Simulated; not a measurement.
# Ta4Te4Se4Ga, PBE: a self-consistent calculation at fixed positions

Program: an electronic-structure code (development build), plane waves with its own PAW datasets. The cell is strained, with displaced atoms. It was generated, and needn't be a real material.

## Input

Lengths are in Å, energies in eV and positions fractional. Keys for the starting density, mixing and convergence are left out.

```yaml
crystal:
  lattice:
    - [0.02202, 5.370041, 5.362854]
    - [5.489444, -0.060406, 5.44528]
    - [5.47929, 5.442313, -0.050252]
  atoms:
    - { symbol: Ta, position: [0.577974, 0.607171, 0.601971] }
    - { symbol: Ta, position: [0.226297, 0.600812, 0.586928] }
    - { symbol: Ta, position: [0.615809, 0.602413, 0.191622] }
    - { symbol: Ta, position: [0.610164, 0.191917, 0.594872] }
    - { symbol: Te, position: [0.847787, 0.85699, 0.891508] }
    - { symbol: Te, position: [0.451784, 0.845679, 0.836905] }
    - { symbol: Te, position: [0.855577, 0.864113, 0.417794] }
    - { symbol: Te, position: [0.849722, 0.416274, 0.872547] }
    - { symbol: Se, position: [0.375356, 0.378383, 0.358633] }
    - { symbol: Se, position: [0.894096, 0.368504, 0.368579] }
    - { symbol: Se, position: [0.375017, 0.368277, 0.904609] }
    - { symbol: Se, position: [0.354876, 0.914836, 0.386945] }
    - { symbol: Ga, position: [0.988516, 0.014541, 0.998126] }
kpoints:
  mp_grid: { grid: [3, 3, 3], shift: [0.5, 0.5, 0.0] }
magnetization:
  spin_polarized: false
scf:
  occupations: { method: fermi_dirac }
  lower_state_search: "off"
hamiltonian:
  pseudopotentials: { kind: paw }
  xc: pbe
basis:
  ecutwfc: 420
```

## Result

- Free energy: -93314.4158 eV per cell, -7178.0320 eV per atom (its zero depends on the PAW datasets)
- Energy extrapolated to zero smearing: -93314.3080 eV per cell
- Valence electrons: 193
- k-points at the start of the run: 14
- Spin: not polarised

Electrons near each atom are the smooth valence density's integral over a sphere (radii in Å: Ta 1.40, Te 1.40, Se 1.40, Ga 1.40). The spheres may overlap, only waves up to 11 Å⁻¹ are summed, and the values aren't ionic charges.

| Atom | Electrons |
|---|---|
| Ta 1 | 11.39 |
| Ta 2 | 11.25 |
| Ta 3 | 11.27 |
| Ta 4 | 11.18 |
| Te 5 | 14.29 |
| Te 6 | 14.26 |
| Te 7 | 14.25 |
| Te 8 | 14.25 |
| Se 9 | 15.19 |
| Se 10 | 15.20 |
| Se 11 | 15.13 |
| Se 12 | 15.15 |
| Ga 13 | 12.05 |

Long-wave Fourier components of the smooth valence density, as its integral over the cell times exp(-iG·r), in electrons:

| h k l | d, Å | Re | Im |
|---|---|---|---|
| 0 1 0 | 6.348 | -14.5 | 10.4 |
| 0 0 1 | 6.332 | -13.9 | 8.82 |
| 1 1 1 | 6.254 | -12.7 | -6.21 |
| 1 0 0 | 6.220 | -19.3 | 15.7 |
| 0 1 1 | 5.473 | 2.89 | -0.26 |
| 1 0 1 | 5.435 | 12.1 | 1.37 |
| 1 1 0 | 5.428 | 11.1 | -0.90 |
| 0 1 -1 | 3.889 | 14.1 | -2.78 |
| 1 2 1 | 3.866 | 15.3 | 2.12 |
| 1 1 2 | 3.861 | 14.6 | 2.67 |
| 1 -1 0 | 3.852 | 17.8 | 5.10 |
| 1 0 -1 | 3.843 | 17.1 | 12.4 |
| 2 1 1 | 3.795 | 18.0 | 0.68 |
| 0 2 1 | 3.307 | 13.6 | 1.33 |

This state isn't known to be the ground state.
